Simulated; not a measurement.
# ErFeO2, a composed functional: a self-consistent calculation at fixed positions

Program: an electronic-structure code (development build), plane waves with its own PAW datasets. The cell is a known structure type with other elements put in, then strained and with its atoms displaced. It was generated, and needn't be a real material.

## Input

Lengths are in Å, energies in eV and positions fractional. Keys for the starting density, mixing and convergence are left out.

```yaml
crystal:
  lattice:
    - [3.877803, -0.028679, 0.019182]
    - [-0.028679, 3.876703, -0.002431]
    - [0.016537, -0.002096, 3.363273]
  atoms:
    - { symbol: Er, position: [0.509613, 0.50535, 0.49657] }
    - { symbol: Fe, position: [0.00841, 0.996706, 0.987964] }
    - { symbol: O, position: [0.505441, 0.00256, 0.996661] }
    - { symbol: O, position: [0.000171, 0.506619, 0.020099] }
kpoints:
  mp_grid: { grid: [5, 5, 5], shift: [0.5, 0.5, 0.5] }
magnetization:
  spin_polarized: false
scf:
  occupations: { method: methfessel_paxton, width: 0.2496 }
hamiltonian:
  pseudopotentials: { kind: paw }
  xc: { exchange: r2scan, correlation: pbe }
basis:
  ecutwfc: 500
```

## Result

- Free energy: -17719.9267 eV per cell, -4429.9817 eV per atom (its zero depends on the PAW datasets)
- Energy extrapolated to zero smearing: -17719.8954 eV per cell
- Valence electrons: 50
- k-points at the start of the run: 63
- Spin: not polarised

Electrons near each atom are the smooth valence density's integral over a sphere (radii in Å: Er 1.40, Fe 1.40, O 0.95). The spheres may overlap, only waves up to 11 Å⁻¹ are summed, and the values aren't ionic charges.

| Atom | Electrons |
|---|---|
| Er 1 | 19.87 |
| Fe 2 | 16.27 |
| O 3 | 5.74 |
| O 4 | 5.74 |

Long-wave Fourier components of the smooth valence density, as its integral over the cell times exp(-iG·r), in electrons:

| h k l | d, Å | Re | Im |
|---|---|---|---|
| 1 0 0 | 3.877 | -3.76 | 0.50 |
| 0 1 0 | 3.876 | -3.76 | 0.96 |
| 0 0 1 | 3.363 | 6.02 | 0.07 |
| 1 -1 0 | 2.762 | 16.1 | -1.28 |
| 1 1 0 | 2.721 | 15.9 | -1.24 |
| 1 0 1 | 2.553 | 23.2 | -0.72 |
| 0 1 -1 | 2.542 | 23.1 | -1.77 |
| 0 1 1 | 2.539 | 23.1 | 1.53 |
| 1 0 -1 | 2.528 | 22.9 | -1.65 |
| 1 -1 1 | 2.143 | -8.73 | 0.35 |
| 1 -1 -1 | 2.126 | -8.69 | -1.23 |
| 1 1 1 | 2.122 | -8.56 | 1.83 |
| 1 1 -1 | 2.109 | -8.51 | 0.26 |
| 2 0 0 | 1.939 | 23.7 | -2.26 |

This state isn't known to be the ground state.
